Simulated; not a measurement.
# Zn3La, a composed functional: a self-consistent calculation at fixed positions

Program: an electronic-structure code (development build), plane waves with its own PAW datasets. The cell is a known structure type with other elements put in, at an estimated volume. It was generated, and needn't be a real material.

## Input

Lengths are in Å, energies in eV and positions fractional. Keys for the starting density, mixing and convergence are left out.

```yaml
crystal:
  lattice:
    - [4.3103, 0.0, 0.0]
    - [0.0, 4.3103, 0.0]
    - [0.0, 0.0, 4.3103]
  atoms:
    - { symbol: Zn, position: [0.0, 0.5, 0.5] }
    - { symbol: Zn, position: [0.5, 0.0, 0.5] }
    - { symbol: Zn, position: [0.5, 0.5, 0.0] }
    - { symbol: La, position: [0.0, 0.0, 0.0] }
kpoints:
  mp_grid: { grid: [4, 4, 4], shift: [0.5, 0.5, 0.5] }
magnetization:
  spin_polarized: false
scf:
  occupations: { method: fermi_dirac }
  lower_state_search: "off"
hamiltonian:
  pseudopotentials: { kind: paw }
  xc:
    exchange: { pbe: { weight: 1.0, kappa: 0.451, mu: 0.2096 } }
    correlation: lyp
basis:
  ecutwfc: 420
```

## Result

- Free energy: -16146.5287 eV per cell, -4036.6322 eV per atom (its zero depends on the PAW datasets)
- Energy extrapolated to zero smearing: -16146.4816 eV per cell
- Valence electrons: 47
- k-points at the start of the run: 4
- Spin: not polarised

Electrons near each atom are the smooth valence density's integral over a sphere (radii in Å: Zn 1.40, La 1.40). The spheres may overlap, only waves up to 11 Å⁻¹ are summed, and the values aren't ionic charges.

| Atom | Electrons |
|---|---|
| Zn 1 | 11.25 |
| Zn 2 | 11.25 |
| Zn 3 | 11.25 |
| La 4 | 8.40 |

Long-wave Fourier components of the smooth valence density, as its integral over the cell times exp(-iG·r), in electrons:

| h k l | d, Å | Re | Im |
|---|---|---|---|
| 0 0 1 | 4.310 | -3.46 | 0.00 |
| 0 1 0 | 4.310 | -3.46 | 0.00 |
| 1 0 0 | 4.310 | -3.46 | 0.00 |
| 0 1 1 | 3.048 | -4.43 | 0.00 |
| 0 1 -1 | 3.048 | -4.43 | 0.00 |
| 1 0 1 | 3.048 | -4.43 | 0.00 |
| 1 0 -1 | 3.048 | -4.43 | 0.00 |
| 1 1 0 | 3.048 | -4.43 | 0.00 |
| 1 -1 0 | 3.048 | -4.43 | 0.00 |
| 1 1 1 | 2.489 | 25.2 | 0.00 |
| 1 1 -1 | 2.489 | 25.2 | 0.00 |
| 1 -1 1 | 2.489 | 25.2 | 0.00 |
| 1 -1 -1 | 2.489 | 25.2 | 0.00 |
| 0 0 2 | 2.155 | 22.1 | 0.00 |

This state isn't known to be the ground state.
